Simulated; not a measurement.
# MnSb2O5, r2SCAN: a self-consistent calculation at fixed positions

Program: an electronic-structure code (development build), plane waves with its own PAW datasets. The cell is a crystal's, with a point defect. It was generated, and needn't be a real material.

## Input

Lengths are in Å, energies in eV and positions fractional. Keys for the starting density, mixing and convergence are left out.

```yaml
crystal:
  lattice:
    - [5.179739, -0.038798, 0.012114]
    - [-2.623465, 4.590445, -0.070111]
    - [0.010849, -0.066239, 4.909766]
  atoms:
    - { symbol: Mn, position: [0.041456, 0.988131, 0.009919] }
    - { symbol: Sb, position: [0.388672, 0.657759, 0.499079] }
    - { symbol: Sb, position: [0.703858, 0.368837, 0.486855] }
    - { symbol: O, position: [0.310193, 0.944929, 0.29437] }
    - { symbol: O, position: [0.943781, 0.336768, 0.230825] }
    - { symbol: O, position: [0.661629, 0.691647, 0.252701] }
    - { symbol: O, position: [0.018979, 0.718397, 0.805477] }
    - { symbol: O, position: [0.413313, 0.40177, 0.761132] }
kpoints:
  mp_grid: { grid: [4, 4, 4], shift: [0.0, 0.5, 0.0] }
magnetization:
  spin_polarized: false
scf:
  occupations: { method: fermi_dirac }
  lower_state_search: "off"
hamiltonian:
  pseudopotentials: { kind: paw }
  xc: r2scan
basis:
  ecutwfc: 500
```

## Result

- Free energy: -19735.4877 eV per cell, -2466.9360 eV per atom (its zero depends on the PAW datasets)
- Energy extrapolated to zero smearing: -19735.3727 eV per cell
- Valence electrons: 75
- k-points at the start of the run: 32
- Spin: not polarised

Electrons near each atom are the smooth valence density's integral over a sphere (radii in Å: Mn 1.40, Sb 1.40, O 0.95). The spheres may overlap, only waves up to 11 Å⁻¹ are summed, and the values aren't ionic charges.

| Atom | Electrons |
|---|---|
| Mn 1 | 14.81 |
| Sb 2 | 13.77 |
| Sb 3 | 13.51 |
| O 4 | 5.66 |
| O 5 | 5.72 |
| O 6 | 5.81 |
| O 7 | 5.67 |
| O 8 | 5.71 |

Long-wave Fourier components of the smooth valence density, as its integral over the cell times exp(-iG·r), in electrons:

| h k l | d, Å | Re | Im |
|---|---|---|---|
| 0 0 1 | 4.908 | -9.37 | -7.27 |
| 0 1 0 | 4.569 | -6.55 | 6.49 |
| 1 -1 0 | 4.535 | 5.55 | -7.72 |
| 1 0 0 | 4.478 | 1.02 | -1.64 |
| 0 1 -1 | 3.391 | 20.5 | 5.40 |
| 1 -1 1 | 3.360 | 20.6 | 0.05 |
| 1 0 -1 | 3.324 | 17.8 | -4.39 |
| 1 -1 -1 | 3.302 | 12.1 | -10.3 |
| 0 1 1 | 3.300 | 19.9 | -4.81 |
| 1 0 1 | 3.292 | 27.5 | -5.08 |
| 1 -2 0 | 2.643 | 11.9 | -11.2 |
| 1 1 0 | 2.609 | 21.7 | -11.1 |
| 2 -1 0 | 2.590 | 7.21 | -10.1 |
| 0 0 2 | 2.454 | 6.23 | 4.23 |

This state isn't known to be the ground state.
